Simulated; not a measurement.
# Rh3Pb3, PBE: a self-consistent calculation at fixed positions

Program: an electronic-structure code (development build), plane waves with its own PAW datasets. The cell is strained, with displaced atoms. It was generated, and needn't be a real material.

## Input

Lengths are in Å, energies in eV and positions fractional. Keys for the starting density, mixing and convergence are left out.

```yaml
crystal:
  lattice:
    - [2.796564, 4.836255, 0.003297]
    - [-2.784497, 4.829288, 0.000221]
    - [0.002399, 0.001584, 4.34575]
  atoms:
    - { symbol: Rh, position: [0.482845, 0.505506, 0.994377] }
    - { symbol: Rh, position: [0.496554, 0.991002, 0.026403] }
    - { symbol: Rh, position: [0.001748, 0.488551, 0.979033] }
    - { symbol: Pb, position: [0.322276, 0.33263, 0.501755] }
    - { symbol: Pb, position: [0.654918, 0.67329, 0.501696] }
    - { symbol: Pb, position: [0.004348, 0.010357, 0.007742] }
kpoints:
  mp_grid: { grid: [4, 4, 4], shift: [0.5, 0.0, 0.5] }
magnetization:
  spin_polarized: false
scf:
  occupations: { method: fermi_dirac }
  lower_state_search: "off"
hamiltonian:
  pseudopotentials: { kind: paw }
  xc: pbe
basis:
  ecutwfc: 420
```

## Result

- Free energy: -54927.5921 eV per cell, -9154.5987 eV per atom (its zero depends on the PAW datasets)
- Energy extrapolated to zero smearing: -54927.5415 eV per cell
- Valence electrons: 93
- k-points at the start of the run: 32
- Spin: not polarised

Electrons near each atom are the smooth valence density's integral over a sphere (radii in Å: Rh 1.40, Pb 1.40). The spheres may overlap, only waves up to 11 Å⁻¹ are summed, and the values aren't ionic charges.

| Atom | Electrons |
|---|---|
| Rh 1 | 16.47 |
| Rh 2 | 16.52 |
| Rh 3 | 16.50 |
| Pb 4 | 12.31 |
| Pb 5 | 12.30 |
| Pb 6 | 12.13 |

Long-wave Fourier components of the smooth valence density, as its integral over the cell times exp(-iG·r), in electrons:

| h k l | d, Å | Re | Im |
|---|---|---|---|
| 1 0 0 | 4.838 | -14.1 | -3.04 |
| 1 1 0 | 4.833 | -14.6 | -2.50 |
| 0 1 0 | 4.828 | -13.8 | -0.23 |
| 0 0 1 | 4.346 | 30.3 | -0.25 |
| 1 0 1 | 3.235 | 4.91 | 1.29 |
| 1 1 1 | 3.233 | 5.15 | -0.73 |
| 1 0 -1 | 3.231 | 4.87 | -3.78 |
| 0 1 -1 | 3.231 | 4.19 | 3.85 |
| 1 1 -1 | 3.230 | 5.38 | -1.36 |
| 0 1 1 | 3.229 | 4.55 | -4.75 |
| 2 1 0 | 2.793 | 10.5 | -0.41 |
| 1 -1 0 | 2.791 | 10.4 | 4.15 |
| 1 2 0 | 2.787 | 10.4 | -1.00 |
| 2 0 0 | 2.419 | 25.8 | 0.91 |

This state isn't known to be the ground state.
